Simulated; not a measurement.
# K2Al2F8, PBE: a self-consistent calculation at fixed positions

Program: an electronic-structure code (development build), plane waves with its own PAW datasets. The cell is disordered. It was generated, and needn't be a real material.

## Input

Lengths are in Å, energies in eV and positions fractional. Keys for the starting density, mixing and convergence are left out.

```yaml
crystal:
  lattice:
    - [5.841797, 0.713045, 0.016697]
    - [-1.328171, 5.96652, 0.12481]
    - [0.154047, 0.951248, 4.651321]
  atoms:
    - { symbol: K, position: [0.17169, 0.414826, 0.502432] }
    - { symbol: K, position: [0.671149, 0.369963, 0.028492] }
    - { symbol: Al, position: [0.889728, 0.941293, 0.279141] }
    - { symbol: Al, position: [0.177389, 0.795806, 0.956362] }
    - { symbol: F, position: [0.765176, 0.81191, 0.92536] }
    - { symbol: F, position: [0.931597, 0.721213, 0.673976] }
    - { symbol: F, position: [0.950032, 0.041894, 0.820673] }
    - { symbol: F, position: [0.694702, 0.098205, 0.651643] }
    - { symbol: F, position: [0.518857, 0.85144, 0.763254] }
    - { symbol: F, position: [0.43726, 0.963616, 0.150121] }
    - { symbol: F, position: [0.528435, 0.707936, 0.247295] }
    - { symbol: F, position: [0.716153, 0.622165, 0.493] }
kpoints:
  mp_grid: { grid: [3, 3, 4], shift: [0.5, 0.0, 0.5] }
magnetization:
  spin_polarized: false
scf:
  occupations: { method: fermi_dirac }
  lower_state_search: "off"
hamiltonian:
  pseudopotentials: { kind: paw }
  xc: pbe
basis:
  ecutwfc: 420
```

## Result

- Free energy: -10599.5967 eV per cell, -883.2997 eV per atom (its zero depends on the PAW datasets)
- Energy extrapolated to zero smearing: -10599.4581 eV per cell
- Valence electrons: 80
- k-points at the start of the run: 18
- Spin: not polarised

Electrons near each atom are the smooth valence density's integral over a sphere (radii in Å: K 1.40, Al 1.40, F 0.96). The spheres may overlap, only waves up to 11 Å⁻¹ are summed, and the values aren't ionic charges.

| Atom | Electrons |
|---|---|
| K 1 | 7.87 |
| K 2 | 7.88 |
| Al 3 | 1.95 |
| Al 4 | 2.04 |
| F 5 | 6.81 |
| F 6 | 6.79 |
| F 7 | 6.79 |
| F 8 | 6.68 |
| F 9 | 6.68 |
| F 10 | 6.68 |
| F 11 | 6.66 |
| F 12 | 6.69 |

Long-wave Fourier components of the smooth valence density, as the integral over the cell of the density times exp(-iG·r), in electrons:

| h k l | d, Å | Re | Im |
|---|---|---|---|
| 0 1 0 | 5.942 | 7.78 | 18.0 |
| 1 0 0 | 5.838 | -7.75 | 22.9 |
| 0 0 1 | 4.630 | 0.73 | 11.8 |
| 1 -1 0 | 4.420 | 4.42 | 8.93 |
| 0 1 1 | 4.107 | 9.91 | 10.3 |
| 1 1 0 | 3.948 | -10.5 | -2.68 |
| 1 0 1 | 3.781 | -17.0 | 17.1 |
| 1 0 -1 | 3.491 | 4.62 | -8.65 |
| 1 -1 -1 | 3.367 | 1.38 | -7.53 |
| 1 1 1 | 3.351 | -5.21 | -5.10 |
| 0 1 -1 | 3.322 | 12.4 | -9.18 |
| 1 -1 1 | 3.051 | -4.11 | -1.11 |
| 0 2 0 | 2.971 | -1.66 | 2.93 |
| 2 0 0 | 2.919 | 2.30 | -4.99 |

This state isn't known to be the ground state.
